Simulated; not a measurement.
# YPd2Sn, HSE06: a self-consistent calculation at fixed positions

Program: an electronic-structure code (development build), plane waves with its own PAW datasets. The cell matches entry 1523933 of the Crystallography Open Database, at 0.993 times its volume per atom.

## Input

Lengths are in Å, energies in eV and positions fractional. Keys for the starting density, mixing and convergence are left out.

```yaml
crystal:
  lattice:
    - [0.0, 3.35108, 3.35108]
    - [3.35108, 0.0, 3.35108]
    - [3.35108, 3.35108, 0.0]
  atoms:
    - { symbol: "Y", position: [0.5, 0.5, 0.5] }
    - { symbol: Pd, position: [0.25, 0.25, 0.25] }
    - { symbol: Pd, position: [0.75, 0.75, 0.75] }
    - { symbol: Sn, position: [0.0, 0.0, 0.0] }
kpoints:
  mp_grid: { grid: [3, 3, 3], shift: [0, 0, 0] }
magnetization:
  spin_polarized: false
scf:
  occupations: { method: fermi_dirac }
hamiltonian:
  pseudopotentials: { kind: paw }
  xc: hse06
basis:
  ecutwfc: 420
```

## Result

The hybrid ran on the mesh above. Its free energy and density were then corrected to a 5×5×5 mesh, by adding the change that a PBE run showed between the two meshes.

- Free energy: -23834.1134 eV per cell, -5958.5284 eV per atom (its zero depends on the PAW datasets)
- Valence electrons: 61
- k-points at the start of the run: 4
- Spin: not polarised

Electrons near each atom are the smooth valence density's integral over a sphere (radii in Å: Y 1.40, Pd 1.40, Sn 1.40). The spheres may overlap, only waves up to 11 Å⁻¹ are summed, and the values aren't ionic charges.

| Atom | Electrons |
|---|---|
| Y 1 | 8.92 |
| Pd 2 | 17.41 |
| Pd 3 | 17.41 |
| Sn 4 | 12.32 |

Long-wave Fourier components of the smooth valence density, as its integral over the cell times exp(-iG·r), in electrons:

| h k l | d, Å | Re | Im |
|---|---|---|---|
| 0 0 1 | 3.869 | 3.14 | 0.00 |
| 0 1 0 | 3.869 | 3.14 | 0.00 |
| 1 0 0 | 3.869 | 3.14 | 0.00 |
| 1 1 1 | 3.869 | 3.14 | 0.00 |
| 0 1 1 | 3.351 | -10.6 | 0.00 |
| 1 0 1 | 3.351 | -10.6 | 0.00 |
| 1 1 0 | 3.351 | -10.6 | 0.00 |
| 1 2 1 | 2.370 | 28.8 | 0.00 |
| 2 1 1 | 2.370 | 28.8 | 0.00 |
| 0 1 -1 | 2.370 | 28.8 | 0.00 |
| 1 0 -1 | 2.370 | 28.8 | 0.00 |
| 1 1 2 | 2.370 | 28.8 | 0.00 |
| 1 -1 0 | 2.370 | 28.8 | 0.00 |
| 0 1 2 | 2.021 | 2.39 | 0.00 |

This state isn't known to be the ground state.
